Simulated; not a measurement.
# B3N6NaSr4, a composed functional: a self-consistent calculation at fixed positions

Program: an electronic-structure code (development build), plane waves with its own PAW datasets. The cell is a known structure type with other elements put in, at an estimated volume, with no exact symmetry. It was generated, and needn't be a real material.

## Input

Lengths are in Å, energies in eV and positions fractional. Keys for the starting density, mixing and convergence are left out.

```yaml
crystal:
  lattice:
    - [-3.812868, 3.7199194, 3.69974044]
    - [3.78006442, -3.72117333, 3.66819178]
    - [3.72011979, 3.62842511, -3.70099536]
  atoms:
    - { symbol: B, position: [0.000694, 0.493469, 0.500969] }
    - { symbol: B, position: [0.498344, 0.999969, 0.495543] }
    - { symbol: B, position: [0.509462, 0.500561, 0.996302] }
    - { symbol: "N", position: [0.009196, 0.326714, 0.330248] }
    - { symbol: "N", position: [0.323739, 0.997459, 0.325506] }
    - { symbol: "N", position: [0.009093, 0.680837, 0.680556] }
    - { symbol: "N", position: [0.679983, 0.004931, 0.686099] }
    - { symbol: "N", position: [0.325157, 0.318117, 0.994945] }
    - { symbol: "N", position: [0.673834, 0.675761, 0.992416] }
    - { symbol: Na, position: [0.001841, 0.999072, 0.001567] }
    - { symbol: Sr, position: [0.499111, 0.497691, 0.49974] }
    - { symbol: Sr, position: [0.508504, 0.997776, 0.000902] }
    - { symbol: Sr, position: [0.99815, 0.002753, 0.489796] }
    - { symbol: Sr, position: [0.005298, 0.50391, 0.996349] }
kpoints:
  mp_grid: { grid: [4, 4, 4], shift: [0.0, 0.0, 0.5] }
magnetization:
  spin_polarized: false
scf:
  occupations: { method: fermi_dirac, width: 0.1356 }
  lower_state_search: "off"
hamiltonian:
  pseudopotentials: { kind: paw }
  xc: { exchange: { rpbe: 0.52, rpw86: 0.48 }, correlation: lyp }
basis:
  ecutwfc: 420
```

## Result

- Free energy: -18566.6232 eV per cell, -1326.1874 eV per atom (its zero depends on the PAW datasets)
- Energy extrapolated to zero smearing: -18566.6232 eV per cell
- Valence electrons: 88
- k-points at the start of the run: 32
- Spin: not polarised

Electrons near each atom are the smooth valence density's integral over a sphere (radii in Å: B 1.15, N 1.02, Na 1.40, Sr 1.40). The spheres may overlap, only waves up to 11 Å⁻¹ are summed, and the values aren't ionic charges.

| Atom | Electrons |
|---|---|
| B 1 | 4.60 |
| B 2 | 4.76 |
| B 3 | 4.74 |
| N 4 | 5.21 |
| N 5 | 5.26 |
| N 6 | 5.13 |
| N 7 | 5.13 |
| N 8 | 5.13 |
| N 9 | 5.26 |
| Na 10 | 8.61 |
| Sr 11 | 8.11 |
| Sr 12 | 8.11 |
| Sr 13 | 8.11 |
| Sr 14 | 8.11 |

Long-wave Fourier components of the smooth valence density, as its integral over the cell times exp(-iG·r), in electrons:

| h k l | d, Å | Re | Im |
|---|---|---|---|
| 1 -1 0 | 5.314 | 6.76 | 0.53 |
| 1 0 -1 | 5.279 | 6.72 | 0.94 |
| 0 1 0 | 5.232 | 6.98 | -0.04 |
| 0 1 -1 | 5.204 | 7.04 | 1.55 |
| 1 0 0 | 5.201 | 6.77 | -0.31 |
| 0 0 1 | 5.183 | 6.95 | 0.26 |
| 1 -1 -1 | 3.749 | 0.62 | 0.33 |
| 1 1 -1 | 3.684 | 0.62 | 0.74 |
| 1 -1 1 | 3.673 | 0.61 | -0.59 |
| 2 -1 -1 | 3.076 | -6.06 | 0.20 |
| 1 -2 0 | 3.058 | -5.63 | 0.68 |
| 2 -1 0 | 3.040 | -5.80 | 0.35 |
| 2 0 -1 | 3.036 | -5.55 | -0.66 |
| 1 -2 1 | 3.032 | -4.97 | 0.23 |

This state isn't known to be the ground state.
